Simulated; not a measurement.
# Cs2Br2F8, r2SCAN: a self-consistent calculation at fixed positions

Program: an electronic-structure code (development build), plane waves with its own PAW datasets. The cell is a slab in vacuum. It was generated, and needn't be a real material.

## Input

Lengths are in Å, energies in eV and positions fractional. Keys for the starting density, mixing and convergence are left out.

```yaml
crystal:
  lattice:
    - [5.568389, 0.0, 0.0]
    - [-0.012375, -6.866992, 0.0]
    - [0.0, 0.0, 18.473809]
  atoms:
    - { symbol: Cs, position: [0.312365, 0.681987, 0.312943] }
    - { symbol: Cs, position: [0.778843, 0.182488, 0.272232] }
    - { symbol: Br, position: [0.826636, 0.66244, 0.124666] }
    - { symbol: Br, position: [0.32337, 0.187357, 0.126518] }
    - { symbol: F, position: [0.806811, 0.658698, 0.227026] }
    - { symbol: F, position: [0.816098, 0.669296, 0.029887] }
    - { symbol: F, position: [0.299238, 0.403289, 0.060791] }
    - { symbol: F, position: [0.365207, 0.972994, 0.04519] }
    - { symbol: F, position: [0.342379, 0.003397, 0.19244] }
    - { symbol: F, position: [0.282981, 0.393703, 0.19274] }
    - { symbol: F, position: [0.878064, 0.965703, 0.126628] }
    - { symbol: F, position: [0.808624, 0.398803, 0.13072] }
kpoints:
  mp_grid: { grid: [3, 3, 1], shift: [0.5, 0.5, 0.0] }
magnetization:
  spin_polarized: false
scf:
  occupations: { method: methfessel_paxton, width: 0.0556 }
  lower_state_search: "off"
hamiltonian:
  pseudopotentials: { kind: paw }
  xc: r2scan
basis:
  ecutwfc: 500
```

## Result

- Free energy: -23427.6766 eV per cell, -1952.3064 eV per atom (its zero depends on the PAW datasets)
- Energy extrapolated to zero smearing: -23427.6766 eV per cell
- Valence electrons: 88
- k-points at the start of the run: 5
- Spin: not polarised

Electrons near each atom are the smooth valence density's integral over a sphere (radii in Å: Cs 1.40, Br 1.40, F 0.96). The spheres may overlap, only waves up to 11 Å⁻¹ are summed, and the values aren't ionic charges.

| Atom | Electrons |
|---|---|
| Cs 1 | 6.66 |
| Cs 2 | 6.65 |
| Br 3 | 6.93 |
| Br 4 | 6.75 |
| F 5 | 6.75 |
| F 6 | 6.71 |
| F 7 | 6.65 |
| F 8 | 6.56 |
| F 9 | 6.79 |
| F 10 | 6.72 |
| F 11 | 6.64 |
| F 12 | 6.72 |

Long-wave Fourier components of the smooth valence density, as its integral over the cell times exp(-iG·r), in electrons:

| h k l | d, Å | Re | Im |
|---|---|---|---|
| 0 0 1 | 18.474 | 41.3 | -61.9 |
| 0 0 2 | 9.237 | -13.3 | -40.9 |
| 0 1 0 | 6.867 | -3.93 | 1.60 |
| 0 1 1 | 6.437 | -1.80 | 1.81 |
| 0 1 -1 | 6.437 | 0.22 | -3.56 |
| 0 0 3 | 6.158 | -10.8 | -9.84 |
| 1 0 0 | 5.568 | -0.42 | 0.06 |
| 0 1 2 | 5.511 | -5.68 | 2.96 |
| 0 1 -2 | 5.511 | 7.03 | 3.34 |
| 1 0 1 | 5.332 | 1.68 | 0.31 |
| 1 0 -1 | 5.332 | 0.03 | 0.93 |
| 1 0 2 | 4.769 | 0.95 | -5.26 |
| 1 0 -2 | 4.769 | -2.69 | 0.74 |
| 0 0 4 | 4.619 | -2.33 | -7.23 |

This state isn't known to be the ground state.
